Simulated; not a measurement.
# S9Sc3, a composed functional: a self-consistent calculation at fixed positions

Program: an electronic-structure code (development build), plane waves with its own PAW datasets. The cell is a known structure type with other elements put in, then strained and with its atoms displaced. It was generated, and needn't be a real material.

## Input

Lengths are in Å, energies in eV and positions fractional. Keys for the starting density, mixing and convergence are left out.

```yaml
crystal:
  lattice:
    - [4.714091, 7.794515, -0.207339]
    - [-4.57986, 7.717017, -0.248628]
    - [0.02119, -0.135106, 4.951898]
  atoms:
    - { symbol: S, position: [0.215332, 0.182223, 0.995844] }
    - { symbol: S, position: [0.803505, 0.404496, 0.998342] }
    - { symbol: S, position: [0.568439, 0.210197, 0.97618] }
    - { symbol: S, position: [0.791959, 0.789729, 0.016161] }
    - { symbol: S, position: [0.211475, 0.571701, 0.016297] }
    - { symbol: S, position: [0.416922, 0.771535, 0.997932] }
    - { symbol: S, position: [0.511826, 0.483501, 0.524109] }
    - { symbol: S, position: [0.486531, 0.022656, 0.463726] }
    - { symbol: S, position: [0.965163, 0.530733, 0.492993] }
    - { symbol: Sc, position: [0.495667, 0.514412, 0.975526] }
    - { symbol: Sc, position: [0.482481, 0.001354, 0.009188] }
    - { symbol: Sc, position: [0.962455, 0.524361, 0.978833] }
kpoints:
  mp_grid: { grid: [3, 3, 4], shift: [0.0, 0.5, 0.5] }
magnetization:
  spin_polarized: false
scf:
  occupations: { method: fermi_dirac, width: 0.0198 }
  lower_state_search: "off"
hamiltonian:
  pseudopotentials: { kind: paw }
  xc:
    exchange: { pbe: { weight: 1.0, kappa: 0.96, mu: 0.1197 } }
    correlation: pbe
basis:
  ecutwfc: 420
```

## Result

- Free energy: -14257.4151 eV per cell, -1188.1179 eV per atom (its zero depends on the PAW datasets)
- Energy extrapolated to zero smearing: -14257.4008 eV per cell
- Valence electrons: 87
- k-points at the start of the run: 18
- Spin: not polarised

Electrons near each atom are the smooth valence density's integral over a sphere (radii in Å: S 1.32, Sc 1.40). The spheres may overlap, only waves up to 11 Å⁻¹ are summed, and the values aren't ionic charges.

| Atom | Electrons |
|---|---|
| S 1 | 5.11 |
| S 2 | 5.23 |
| S 3 | 5.07 |
| S 4 | 5.24 |
| S 5 | 5.06 |
| S 6 | 5.38 |
| S 7 | 5.10 |
| S 8 | 5.10 |
| S 9 | 5.05 |
| Sc 10 | 10.39 |
| Sc 11 | 10.26 |
| Sc 12 | 10.29 |

Long-wave Fourier components of the smooth valence density, as its integral over the cell times exp(-iG·r), in electrons:

| h k l | d, Å | Re | Im |
|---|---|---|---|
| 1 0 0 | 8.031 | -19.5 | 1.44 |
| 0 1 0 | 7.909 | -18.6 | 1.81 |
| 1 1 0 | 7.746 | -18.5 | -2.35 |
| 0 0 1 | 4.946 | 38.9 | 1.42 |
| 1 -1 0 | 4.646 | -14.4 | -6.72 |
| 2 1 0 | 4.547 | -15.4 | -2.51 |
| 1 2 0 | 4.481 | -16.1 | -0.71 |
| 1 1 -1 | 4.280 | -7.04 | -5.20 |
| 0 1 -1 | 4.265 | -7.43 | 5.67 |
| 1 0 -1 | 4.252 | -6.70 | -0.13 |
| 1 0 1 | 4.172 | -7.64 | -0.80 |
| 0 1 1 | 4.125 | -5.62 | -1.76 |
| 1 1 1 | 4.065 | -6.27 | 0.15 |
| 2 0 0 | 4.015 | 24.5 | 8.82 |

This state isn't known to be the ground state.
